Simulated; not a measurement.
# Li2Co2O8, PBE: a self-consistent calculation at fixed positions

Program: an electronic-structure code (development build), plane waves with its own PAW datasets. The cell is a known structure type with other elements put in, at an estimated volume. It was generated, and needn't be a real material.

## Input

Lengths are in Å, energies in eV and positions fractional. Keys for the starting density, mixing and convergence are left out.

```yaml
crystal:
  lattice:
    - [4.554725, 0.0, 0.0]
    - [0.0, 5.557981, 0.0]
    - [-0.043692, 0.0, 4.804855]
  atoms:
    - { symbol: Li, position: [0.0, 0.185, 0.25], spin: 0.0 }
    - { symbol: Li, position: [0.0, 0.815, 0.75], spin: 0.0 }
    - { symbol: Co, position: [0.5, 0.67338, 0.25], spin: 3.0 }
    - { symbol: Co, position: [0.5, 0.32662, 0.75], spin: 3.0 }
    - { symbol: O, position: [0.2179, 0.8928, 0.0646], spin: 0.0 }
    - { symbol: O, position: [0.7821, 0.8928, 0.4354], spin: 0.0 }
    - { symbol: O, position: [0.7821, 0.1072, 0.9354], spin: 0.0 }
    - { symbol: O, position: [0.2179, 0.1072, 0.5646], spin: 0.0 }
    - { symbol: O, position: [0.2551, 0.3772, 0.1021], spin: 0.0 }
    - { symbol: O, position: [0.7449, 0.3772, 0.3979], spin: 0.0 }
    - { symbol: O, position: [0.7449, 0.6228, 0.8979], spin: 0.0 }
    - { symbol: O, position: [0.2551, 0.6228, 0.6021], spin: 0.0 }
kpoints:
  mp_grid: { grid: [4, 3, 4], shift: [0.0, 0.0, 0.0] }
magnetization:
  spin_polarized: true
scf:
  occupations: { method: fermi_dirac, width: 0.1067 }
hamiltonian:
  pseudopotentials: { kind: paw }
  xc: pbe
basis:
  ecutwfc: 420
```

## Result

- Free energy: -15183.8630 eV per cell, -1265.3219 eV per atom (its zero depends on the PAW datasets)
- Energy extrapolated to zero smearing: -15183.7365 eV per cell
- Valence electrons: 88
- k-points at the start of the run: 20
- Spin: collinear
- Total spin moment of the cell: about 8.0 μB

Electrons near each atom are the smooth valence density's integral over a sphere (radii in Å: Li 1.40, Co 1.39, O 0.95). The spheres may overlap, only waves up to 11 Å⁻¹ are summed, and the values aren't ionic charges. The spin moments are the program's own, from other spheres that don't overlap.

| Atom | Electrons | Spin moment, μB |
|---|---|---|
| Li 1 | 5.21 | 0.00 |
| Li 2 | 5.21 | 0.00 |
| Co 3 | 16.70 | 0.93 |
| Co 4 | 16.70 | 0.93 |
| O 5 | 5.34 | 0.82 |
| O 6 | 5.34 | 0.82 |
| O 7 | 5.34 | 0.82 |
| O 8 | 5.34 | 0.82 |
| O 9 | 5.40 | 0.47 |
| O 10 | 5.40 | 0.47 |
| O 11 | 5.40 | 0.47 |
| O 12 | 5.40 | 0.47 |

Long-wave Fourier components of the smooth valence density, as its integral over the cell times exp(-iG·r), in electrons:

| h k l | d, Å | Re | Im |
|---|---|---|---|
| 0 1 0 | 5.558 | -10.7 | 0.00 |
| 1 0 0 | 4.554 | -20.7 | 0.00 |
| 0 1 1 | 3.635 | 16.5 | 0.00 |
| 0 1 -1 | 3.635 | -16.5 | 0.00 |
| 1 1 0 | 3.523 | 17.3 | 0.00 |
| 1 -1 0 | 3.523 | 17.3 | 0.00 |
| 1 1 -1 | 2.851 | 23.7 | 0.00 |
| 1 -1 -1 | 2.851 | -23.7 | 0.00 |
| 1 1 1 | 2.832 | -23.6 | 0.00 |
| 1 -1 1 | 2.832 | 23.6 | 0.00 |
| 0 2 0 | 2.779 | -12.0 | 0.00 |
| 0 2 1 | 2.406 | -6.11 | 0.00 |
| 0 2 -1 | 2.406 | 6.11 | 0.00 |
| 0 0 2 | 2.402 | -11.1 | 0.00 |

This state isn't known to be the ground state.
